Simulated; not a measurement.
# O6C2Cu2, a composed functional +U: a self-consistent calculation at fixed positions

Program: an electronic-structure code (development build), plane waves with its own PAW datasets. The cell is a known structure type with other elements put in, then strained and with its atoms displaced. It was generated, and needn't be a real material.

## Input

Lengths are in Å, energies in eV and positions fractional. Keys for the starting density, mixing and convergence are left out.

```yaml
crystal:
  lattice:
    - [4.454, 0.000411, 0.000682]
    - [0.000723, 7.843157, 0.000253]
    - [0.000417, 8.8e-05, 2.722917]
  atoms:
    - { symbol: O, position: [0.88609, 0.238143, 0.028055] }
    - { symbol: O, position: [0.097406, 0.735473, 0.050796] }
    - { symbol: O, position: [0.317171, 0.106894, 0.483181] }
    - { symbol: O, position: [0.706763, 0.908307, 0.536987] }
    - { symbol: O, position: [0.298686, 0.419679, 0.487254] }
    - { symbol: O, position: [0.699894, 0.566064, 0.481733] }
    - { symbol: C, position: [0.0665, 0.251387, 0.492388] }
    - { symbol: C, position: [0.934518, 0.764767, 0.529837] }
    - { symbol: Cu, position: [0.441607, 0.980656, 0.010419] }
    - { symbol: Cu, position: [0.451859, 0.499864, 0.964577] }
kpoints:
  mp_grid: { grid: [4, 3, 7], shift: [0.5, 0.5, 0.0] }
magnetization:
  spin_polarized: false
scf:
  occupations: { method: fermi_dirac, width: 0.0316 }
  lower_state_search: "off"
hamiltonian:
  pseudopotentials: { kind: paw }
  xc: { exchange: r2scan, correlation: pbesol }
  hubbard:
    projectors: all-electron-ortho-atomic
    sites: [{ species: Cu, l: d, u_eff: 2.95 }]
basis:
  ecutwfc: 500
```

## Result

- Free energy: -17179.0113 eV per cell, -1717.9011 eV per atom (its zero depends on the PAW datasets)
- Energy extrapolated to zero smearing: -17179.0077 eV per cell
- Valence electrons: 82
- k-points at the start of the run: 42
- Spin: not polarised

Electrons near each atom are the smooth valence density's integral over a sphere (radii in Å: O 0.95, C 1.06, Cu 1.40). The spheres may overlap, only waves up to 11 Å⁻¹ are summed, and the values aren't ionic charges.

| Atom | Electrons |
|---|---|
| O 1 | 5.68 |
| O 2 | 5.72 |
| O 3 | 5.83 |
| O 4 | 5.78 |
| O 5 | 5.99 |
| O 6 | 5.67 |
| C 7 | 3.81 |
| C 8 | 3.89 |
| Cu 9 | 20.02 |
| Cu 10 | 21.07 |

Eigenvalues of the Hubbard occupation matrices (for one spin):

- Cu 9 3d: 0.75 0.98 0.99 0.99 0.99
- Cu 10 3d: 0.67 0.97 0.99 0.99 0.99

Long-wave Fourier components of the smooth valence density, as its integral over the cell times exp(-iG·r), in electrons:

| h k l | d, Å | Re | Im |
|---|---|---|---|
| 0 1 0 | 7.843 | -0.91 | 1.24 |
| 1 0 0 | 4.454 | -24.7 | -10.1 |
| 0 2 0 | 3.922 | 26.0 | 2.92 |
| 1 1 0 | 3.873 | -4.46 | -0.88 |
| 1 -1 0 | 3.873 | 5.42 | 0.72 |
| 1 2 0 | 2.944 | -39.1 | -11.7 |
| 1 -2 0 | 2.943 | -39.0 | -4.73 |
| 0 0 1 | 2.723 | 15.5 | 0.07 |
| 0 3 0 | 2.614 | -4.86 | 4.96 |
| 0 1 1 | 2.572 | 0.42 | -0.45 |
| 0 1 -1 | 2.572 | 1.33 | 4.79 |
| 1 0 1 | 2.324 | -16.9 | -10.9 |
| 1 0 -1 | 2.323 | -15.2 | -4.95 |
| 1 3 0 | 2.255 | -12.0 | -5.53 |

This state isn't known to be the ground state.
